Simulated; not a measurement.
# Fe4Sn4Ti4, PBE: a self-consistent calculation at fixed positions

Program: an electronic-structure code (development build), plane waves with its own PAW datasets. The cell is strained, with displaced atoms. It was generated, and needn't be a real material.

## Input

Lengths are in Å, energies in eV and positions fractional. Keys for the starting density, mixing and convergence are left out.

```yaml
crystal:
  lattice:
    - [-3.099696, 6.180189, 3.083163]
    - [3.072285, -3.092655, 6.144039]
    - [3.079124, 3.083746, -0.007874]
  atoms:
    - { symbol: Fe, position: [0.006707, 0.998563, 0.008993] }
    - { symbol: Fe, position: [0.993614, 0.499315, 0.519945] }
    - { symbol: Fe, position: [0.498466, 0.75265, 0.749236] }
    - { symbol: Fe, position: [0.488727, 0.249888, 0.256902] }
    - { symbol: Sn, position: [0.248949, 0.38033, 0.853248] }
    - { symbol: Sn, position: [0.254528, 0.866771, 0.380151] }
    - { symbol: Sn, position: [0.751165, 0.13811, 0.627064] }
    - { symbol: Sn, position: [0.746046, 0.621733, 0.127136] }
    - { symbol: Ti, position: [0.132231, 0.186223, 0.434343] }
    - { symbol: Ti, position: [0.123192, 0.689606, 0.923996] }
    - { symbol: Ti, position: [0.62874, 0.937537, 0.184785] }
    - { symbol: Ti, position: [0.626084, 0.431973, 0.707028] }
kpoints:
  mp_grid: { grid: [3, 3, 4], shift: [0.0, 0.0, 0.0] }
magnetization:
  spin_polarized: false
scf:
  occupations: { method: fermi_dirac }
  lower_state_search: "off"
hamiltonian:
  pseudopotentials: { kind: paw }
  xc: pbe
basis:
  ecutwfc: 420
```

## Result

- Free energy: -52011.6233 eV per cell, -4334.3019 eV per atom (its zero depends on the PAW datasets)
- Energy extrapolated to zero smearing: -52011.3852 eV per cell
- Valence electrons: 168
- k-points at the start of the run: 19
- Spin: not polarised

Electrons near each atom are the smooth valence density's integral over a sphere (radii in Å: Fe 1.40, Sn 1.40, Ti 1.40). The spheres may overlap, only waves up to 11 Å⁻¹ are summed, and the values aren't ionic charges.

| Atom | Electrons |
|---|---|
| Fe 1 | 15.46 |
| Fe 2 | 15.49 |
| Fe 3 | 15.46 |
| Fe 4 | 15.50 |
| Sn 5 | 12.45 |
| Sn 6 | 12.46 |
| Sn 7 | 12.46 |
| Sn 8 | 12.45 |
| Ti 9 | 11.05 |
| Ti 10 | 11.10 |
| Ti 11 | 11.01 |
| Ti 12 | 11.11 |

Long-wave Fourier components of the smooth valence density, as its integral over the cell times exp(-iG·r), in electrons:

| h k l | d, Å | Re | Im |
|---|---|---|---|
| 0 1 0 | 7.415 | -1.09 | -0.33 |
| 1 0 0 | 7.137 | -0.52 | -1.26 |
| 1 -1 0 | 5.665 | -0.80 | -1.64 |
| 1 1 0 | 4.741 | 0.21 | -1.20 |
| 0 0 1 | 4.169 | -0.92 | 3.08 |
| 1 0 1 | 4.167 | 0.38 | 3.13 |
| 1 -1 1 | 3.721 | 1.22 | -5.00 |
| 0 1 1 | 3.710 | 0.89 | -2.47 |
| 0 2 0 | 3.708 | -2.03 | 1.30 |
| 2 0 0 | 3.568 | 11.4 | -30.8 |
| 0 1 -1 | 3.562 | 12.5 | 36.6 |
| 1 -2 0 | 3.557 | 13.9 | 33.0 |
| 1 1 1 | 3.550 | 13.0 | 30.6 |
| 2 -1 0 | 3.463 | -0.44 | -2.46 |

This state isn't known to be the ground state.
